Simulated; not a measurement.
# Mg4F11K4, r2SCAN: a self-consistent calculation at fixed positions

Program: an electronic-structure code (development build), plane waves with its own PAW datasets. The cell is a crystal's, with a point defect. It was generated, and needn't be a real material.

## Input

Lengths are in Å, energies in eV and positions fractional. Keys for the starting density, mixing and convergence are left out.

```yaml
crystal:
  lattice:
    - [4.04246317, 4.04246317, 0.0]
    - [-4.04246317, 4.04246317, 0.0]
    - [0.0, 0.0, 8.08492633]
  atoms:
    - { symbol: Mg, position: [0.0, 0.0, 0.0] }
    - { symbol: Mg, position: [0.0, 0.0, 0.5] }
    - { symbol: Mg, position: [0.5, 0.5, 0.0] }
    - { symbol: Mg, position: [0.5, 0.5, 0.5] }
    - { symbol: F, position: [0.25, 0.75, 0.0] }
    - { symbol: F, position: [0.25, 0.75, 0.5] }
    - { symbol: F, position: [0.75, 0.25, 0.0] }
    - { symbol: F, position: [0.75, 0.25, 0.5] }
    - { symbol: F, position: [0.25, 0.25, 0.0] }
    - { symbol: F, position: [0.25, 0.25, 0.5] }
    - { symbol: F, position: [0.75, 0.75, 0.0] }
    - { symbol: F, position: [0.75, 0.75, 0.5] }
    - { symbol: F, position: [0.0, 0.0, 0.25] }
    - { symbol: F, position: [0.0, 0.0, 0.75] }
    - { symbol: F, position: [0.5, 0.5, 0.25] }
    - { symbol: K, position: [0.5, 0.0, 0.25] }
    - { symbol: K, position: [0.5, 0.0, 0.75] }
    - { symbol: K, position: [0.0, 0.5, 0.25] }
    - { symbol: K, position: [0.0, 0.5, 0.75] }
kpoints:
  mp_grid: { grid: [3, 3, 3], shift: [0.0, 0.0, 0.5] }
magnetization:
  spin_polarized: true
  initial_magnetization: 1.0
scf:
  occupations: { method: fermi_dirac }
hamiltonian:
  pseudopotentials: { kind: paw }
  xc: r2scan
basis:
  ecutwfc: 500
```

## Result

- Free energy: -22815.1703 eV per cell, -1200.7984 eV per atom (its zero depends on the PAW datasets)
- Energy extrapolated to zero smearing: -22815.1688 eV per cell
- Valence electrons: 153
- k-points at the start of the run: 6
- Spin: collinear
- Total spin moment of the cell: about -1.0 μB

Electrons near each atom are the smooth valence density's integral over a sphere (radii in Å: Mg 1.40, F 0.96, K 1.40). The spheres may overlap, only waves up to 11 Å⁻¹ are summed, and the values aren't ionic charges. The spin moments are the program's own, from other spheres that don't overlap.

| Atom | Electrons | Spin moment, μB |
|---|---|---|
| Mg 1 | 9.68 | 0.00 |
| Mg 2 | 9.68 | 0.00 |
| Mg 3 | 9.51 | -0.02 |
| Mg 4 | 9.51 | -0.02 |
| F 5 | 6.77 | -0.01 |
| F 6 | 6.77 | -0.01 |
| F 7 | 6.77 | -0.01 |
| F 8 | 6.77 | -0.01 |
| F 9 | 6.77 | -0.01 |
| F 10 | 6.77 | -0.01 |
| F 11 | 6.77 | -0.01 |
| F 12 | 6.77 | -0.01 |
| F 13 | 6.77 | 0.00 |
| F 14 | 6.77 | 0.00 |
| F 15 | 6.77 | 0.00 |
| K 16 | 7.84 | 0.00 |
| K 17 | 7.85 | -0.03 |
| K 18 | 7.84 | 0.00 |
| K 19 | 7.85 | -0.03 |

Long-wave Fourier components of the smooth valence density, as its integral over the cell times exp(-iG·r), in electrons:

| h k l | d, Å | Re | Im |
|---|---|---|---|
| 0 0 1 | 8.085 | 0.00 | -6.76 |
| 0 1 0 | 5.717 | 6.54 | 0.00 |
| 1 0 0 | 5.717 | 6.54 | 0.00 |
| 0 1 1 | 4.668 | 0.00 | 6.32 |
| 0 1 -1 | 4.668 | 0.00 | -6.32 |
| 1 0 1 | 4.668 | 0.00 | 6.32 |
| 1 0 -1 | 4.668 | 0.00 | -6.32 |
| 1 1 0 | 4.043 | 25.2 | 0.00 |
| 1 -1 0 | 4.043 | 25.2 | 0.00 |
| 0 0 2 | 4.043 | 37.4 | 0.00 |
| 1 1 1 | 3.616 | 0.00 | -5.91 |
| 1 1 -1 | 3.616 | 0.00 | 5.91 |
| 1 -1 1 | 3.616 | 0.00 | -5.91 |
| 1 -1 -1 | 3.616 | 0.00 | 5.91 |

This state isn't known to be the ground state.
